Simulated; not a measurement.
# Co2Sb6P2, r2SCAN: a self-consistent calculation at fixed positions

Program: an electronic-structure code (development build), plane waves with its own PAW datasets. The cell is a known structure type with other elements put in, at an estimated volume. It was generated, and needn't be a real material.

## Input

Lengths are in Å, energies in eV and positions fractional. Keys for the starting density, mixing and convergence are left out.

```yaml
crystal:
  lattice:
    - [6.398869, 0.0, 0.0]
    - [3.199435, -5.546406, 0.0]
    - [2.139445, 0.0, -6.92854]
  atoms:
    - { symbol: Co, position: [0.333, 0.334, 0.0] }
    - { symbol: Co, position: [0.667, 0.666, 0.0] }
    - { symbol: Sb, position: [0.751, 0.0, 0.753] }
    - { symbol: Sb, position: [0.249, 0.0, 0.247] }
    - { symbol: P, position: [0.057, 0.0, 0.829] }
    - { symbol: P, position: [0.943, 0.0, 0.171] }
    - { symbol: Sb, position: [0.414, 0.668, 0.752] }
    - { symbol: Sb, position: [0.918, 0.668, 0.248] }
    - { symbol: Sb, position: [0.586, 0.332, 0.248] }
    - { symbol: Sb, position: [0.082, 0.332, 0.752] }
kpoints:
  mp_grid: { grid: [4, 3, 3], shift: [0.0, 0.0, 0.0] }
magnetization:
  spin_polarized: false
scf:
  occupations: { method: fermi_dirac }
  lower_state_search: "off"
hamiltonian:
  pseudopotentials: { kind: paw }
  xc: r2scan
basis:
  ecutwfc: 500
```

## Result

- Free energy: -50768.4776 eV per cell, -5076.8478 eV per atom (its zero depends on the PAW datasets)
- Energy extrapolated to zero smearing: -50768.3750 eV per cell
- Valence electrons: 134
- k-points at the start of the run: 19
- Spin: not polarised

Electrons near each atom are the smooth valence density's integral over a sphere (radii in Å: Co 1.39, Sb 1.40, P 1.39). The spheres may overlap, only waves up to 11 Å⁻¹ are summed, and the values aren't ionic charges.

| Atom | Electrons |
|---|---|
| Co 1 | 16.45 |
| Co 2 | 16.45 |
| Sb 3 | 13.29 |
| Sb 4 | 13.29 |
| P 5 | 5.54 |
| P 6 | 5.54 |
| Sb 7 | 13.28 |
| Sb 8 | 13.28 |
| Sb 9 | 13.28 |
| Sb 10 | 13.28 |

Long-wave Fourier components of the smooth valence density, as its integral over the cell times exp(-iG·r), in electrons:

| h k l | d, Å | Re | Im |
|---|---|---|---|
| 0 0 1 | 6.928 | 37.0 | 0.00 |
| 0 1 0 | 5.546 | -7.90 | 0.00 |
| 1 0 0 | 5.355 | -8.13 | 0.00 |
| 1 1 0 | 5.355 | -8.13 | 0.00 |
| 1 0 1 | 4.892 | -9.74 | 0.00 |
| 1 1 1 | 4.892 | -9.74 | 0.00 |
| 0 1 1 | 4.330 | -11.6 | 0.00 |
| 0 1 -1 | 4.330 | -11.6 | 0.00 |
| 1 0 -1 | 3.789 | -13.2 | 0.00 |
| 1 1 -1 | 3.789 | -13.2 | 0.00 |
| 0 0 2 | 3.464 | -34.5 | 0.00 |
| 1 0 2 | 3.327 | -14.7 | 0.00 |
| 1 1 2 | 3.327 | -14.7 | 0.00 |
| 1 -1 0 | 3.164 | 29.4 | 0.00 |

This state isn't known to be the ground state.
